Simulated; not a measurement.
# In8CoCe2, PBE: a self-consistent calculation at fixed positions

Program: an electronic-structure code (development build), plane waves with its own PAW datasets. The cell matches entry 1524641 of the Crystallography Open Database, at 1.031 times its volume per atom.

## Input

Lengths are in Å, energies in eV and positions fractional. Keys for the starting density, mixing and convergence are left out.

```yaml
crystal:
  lattice:
    - [4.687307, 0.0, 0.0]
    - [0.0, 4.687307, 0.0]
    - [0.0, 0.0, 12.375906]
  atoms:
    - { symbol: In, position: [0.0, 0.5, 0.5] }
    - { symbol: In, position: [0.5, 0.0, 0.5] }
    - { symbol: In, position: [0.5, 0.5, 0.2962] }
    - { symbol: In, position: [0.5, 0.5, 0.7038] }
    - { symbol: Co, position: [0.0, 0.0, 0.0] }
    - { symbol: Ce, position: [0.0, 0.0, 0.3105] }
    - { symbol: Ce, position: [0.0, 0.0, 0.6895] }
    - { symbol: In, position: [0.0, 0.5, 0.1199] }
    - { symbol: In, position: [0.5, 0.0, 0.1199] }
    - { symbol: In, position: [0.0, 0.5, 0.8801] }
    - { symbol: In, position: [0.5, 0.0, 0.8801] }
kpoints:
  mp_grid: { grid: [4, 4, 2], shift: [0.5, 0.5, 0.5] }
magnetization:
  spin_polarized: false
scf:
  occupations: { method: gaussian, width: 0.0515 }
  lower_state_search: "off"
hamiltonian:
  pseudopotentials: { kind: paw }
  xc: pbe
basis:
  ecutwfc: 420
```

## Result

- Free energy: -63063.4077 eV per cell, -5733.0371 eV per atom (its zero depends on the PAW datasets)
- Energy extrapolated to zero smearing: -63063.3921 eV per cell
- Valence electrons: 145
- k-points at the start of the run: 3
- Spin: not polarised

Electrons near each atom are the smooth valence density's integral over a sphere (radii in Å: In 1.40, Co 1.39, Ce 1.40). The spheres may overlap, only waves up to 11 Å⁻¹ are summed, and the values aren't ionic charges.

| Atom | Electrons |
|---|---|
| In 1 | 11.45 |
| In 2 | 11.45 |
| In 3 | 11.48 |
| In 4 | 11.48 |
| Co 5 | 16.49 |
| Ce 6 | 9.36 |
| Ce 7 | 9.36 |
| In 8 | 11.48 |
| In 9 | 11.48 |
| In 10 | 11.48 |
| In 11 | 11.48 |

Long-wave Fourier components of the smooth valence density, as its integral over the cell times exp(-iG·r), in electrons:

| h k l | d, Å | Re | Im |
|---|---|---|---|
| 0 0 1 | 12.376 | 12.6 | 0.00 |
| 0 0 2 | 6.188 | 8.77 | 0.00 |
| 0 1 0 | 4.687 | 10.4 | 0.00 |
| 1 0 0 | 4.687 | 10.4 | 0.00 |
| 0 1 1 | 4.383 | 14.8 | 0.00 |
| 0 1 -1 | 4.383 | 14.8 | 0.00 |
| 1 0 1 | 4.383 | 14.8 | 0.00 |
| 1 0 -1 | 4.383 | 14.8 | 0.00 |
| 0 0 3 | 4.125 | -1.42 | 0.00 |
| 0 1 2 | 3.736 | 19.9 | 0.00 |
| 0 1 -2 | 3.736 | 19.9 | 0.00 |
| 1 0 2 | 3.736 | 19.9 | 0.00 |
| 1 0 -2 | 3.736 | 19.9 | 0.00 |
| 1 1 0 | 3.314 | -9.10 | 0.00 |

This state isn't known to be the ground state.
